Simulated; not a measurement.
# Cs2I6Mo2, a composed functional: a self-consistent calculation at fixed positions

Program: an electronic-structure code (development build), plane waves with its own PAW datasets. The cell is a known structure type with other elements put in, at an estimated volume. It was generated, and needn't be a real material.

## Input

Lengths are in Å, energies in eV and positions fractional. Keys for the starting density, mixing and convergence are left out.

```yaml
crystal:
  lattice:
    - [8.28244, 0.0, 0.0]
    - [-4.14122, 7.172806, 0.0]
    - [0.0, 0.0, 7.036535]
  atoms:
    - { symbol: Cs, position: [0.3333, 0.6667, 0.75] }
    - { symbol: Cs, position: [0.6666, 0.3333, 0.25] }
    - { symbol: I, position: [0.1653, 0.8347, 0.25] }
    - { symbol: I, position: [0.3306, 0.1653, 0.75] }
    - { symbol: I, position: [0.1653, 0.3306, 0.25] }
    - { symbol: I, position: [0.8347, 0.1653, 0.75] }
    - { symbol: I, position: [0.6694, 0.8347, 0.25] }
    - { symbol: I, position: [0.8347, 0.6694, 0.75] }
    - { symbol: Mo, position: [0.0, 0.0, 0.0] }
    - { symbol: Mo, position: [0.0, 0.0, 0.5] }
kpoints:
  mp_grid: { grid: [3, 3, 3], shift: [0.0, 0.0, 0.5] }
magnetization:
  spin_polarized: false
scf:
  occupations: { method: fermi_dirac }
  lower_state_search: "off"
hamiltonian:
  pseudopotentials: { kind: paw }
  xc: { exchange: r2scan, correlation: pbe }
basis:
  ecutwfc: 500
```

## Result

- Free energy: -66476.1990 eV per cell, -6647.6199 eV per atom (its zero depends on the PAW datasets)
- Energy extrapolated to zero smearing: -66475.9535 eV per cell
- Valence electrons: 148
- k-points at the start of the run: 8
- Spin: not polarised

Electrons near each atom are the smooth valence density's integral over a sphere (radii in Å: Cs 1.40, I 1.40, Mo 1.40). The spheres may overlap, only waves up to 11 Å⁻¹ are summed, and the values aren't ionic charges.

| Atom | Electrons |
|---|---|
| Cs 1 | 6.67 |
| Cs 2 | 6.67 |
| I 3 | 15.11 |
| I 4 | 15.11 |
| I 5 | 15.11 |
| I 6 | 15.11 |
| I 7 | 15.11 |
| I 8 | 15.11 |
| Mo 9 | 12.24 |
| Mo 10 | 12.24 |

Long-wave Fourier components of the smooth valence density, as its integral over the cell times exp(-iG·r), in electrons:

| h k l | d, Å | Re | Im |
|---|---|---|---|
| 0 1 0 | 7.173 | 34.0 | 0.00 |
| 1 0 0 | 7.173 | 34.0 | 0.00 |
| 1 -1 0 | 7.173 | 34.0 | 0.00 |
| 0 1 1 | 5.023 | 13.6 | 0.00 |
| 0 1 -1 | 5.023 | -13.6 | 0.00 |
| 1 0 1 | 5.023 | -13.6 | 0.00 |
| 1 0 -1 | 5.023 | 13.6 | 0.00 |
| 1 -1 1 | 5.023 | 13.6 | 0.00 |
| 1 -1 -1 | 5.023 | -13.6 | 0.00 |
| 1 1 0 | 4.141 | 3.96 | 0.00 |
| 1 -2 0 | 4.141 | 3.96 | 0.00 |
| 2 -1 0 | 4.141 | 3.96 | 0.01 |
| 0 2 0 | 3.586 | -20.8 | 0.00 |
| 2 0 0 | 3.586 | -20.8 | 0.00 |

This state isn't known to be the ground state.
